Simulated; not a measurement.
# NaMnO2, HSE06: a self-consistent calculation at fixed positions

Program: an electronic-structure code (development build), plane waves with its own PAW datasets. The cell is a known structure type with other elements put in, at an estimated volume. It was generated, and needn't be a real material.

## Input

Lengths are in Å, energies in eV and positions fractional. Keys for the starting density, mixing and convergence are left out.

```yaml
crystal:
  lattice:
    - [1.424262, 2.466893, 0.0]
    - [-1.424262, 2.466893, 0.0]
    - [0.0, -1.644596, 5.257384]
  atoms:
    - { symbol: Na, position: [0.0, 0.0, 0.0] }
    - { symbol: Mn, position: [0.5, 0.5, 0.5], spin: 4.5 }
    - { symbol: O, position: [0.228, 0.228, 0.684] }
    - { symbol: O, position: [0.772, 0.772, 0.316] }
kpoints:
  mp_grid: { grid: [7, 7, 4], shift: [0, 0, 0] }
magnetization:
  spin_polarized: true
scf:
  occupations: { method: fermi_dirac }
hamiltonian:
  pseudopotentials: { kind: paw }
  xc: hse06
basis:
  ecutwfc: 420
```

## Result

- Free energy: -6520.3162 eV per cell, -1630.0790 eV per atom (its zero depends on the PAW datasets)
- Energy extrapolated to zero smearing: -6520.3162 eV per cell
- Valence electrons: 36
- k-points at the start of the run: 60
- Spin: collinear
- Total spin moment of the cell: about 2.0 μB

Electrons near each atom are the smooth valence density's integral over a sphere (radii in Å: Na 1.40, Mn 1.40, O 0.95). The spheres may overlap, only waves up to 11 Å⁻¹ are summed, and the values aren't ionic charges. The spin moments are the program's own, from other spheres that don't overlap.

| Atom | Electrons | Spin moment, μB |
|---|---|---|
| Na 1 | 8.60 | 0.00 |
| Mn 2 | 16.04 | 1.70 |
| O 3 | 5.87 | 0.01 |
| O 4 | 5.87 | 0.01 |

Long-wave Fourier components of the smooth valence density, as the integral over the cell of the density times exp(-iG·r), in electrons:

| h k l | d, Å | Re | Im |
|---|---|---|---|
| 0 0 1 | 5.257 | -9.50 | 0.00 |
| 0 0 2 | 2.629 | 9.98 | 0.00 |
| 0 1 0 | 2.437 | -1.90 | 0.00 |
| 1 0 0 | 2.437 | -1.90 | 0.00 |
| 1 1 -1 | 2.437 | -1.90 | 0.00 |
| 0 1 -1 | 2.354 | 7.50 | 0.00 |
| 1 0 -1 | 2.354 | 7.50 | 0.00 |
| 1 1 0 | 2.354 | 7.50 | 0.00 |
| 0 1 1 | 2.091 | 18.9 | 0.00 |
| 1 0 1 | 2.091 | 18.9 | 0.00 |
| 1 1 -2 | 2.091 | 18.9 | 0.00 |
| 0 1 -2 | 1.943 | 1.69 | 0.00 |
| 1 0 -2 | 1.943 | 1.69 | 0.00 |
| 1 1 1 | 1.943 | 1.69 | 0.00 |

This state isn't known to be the ground state.
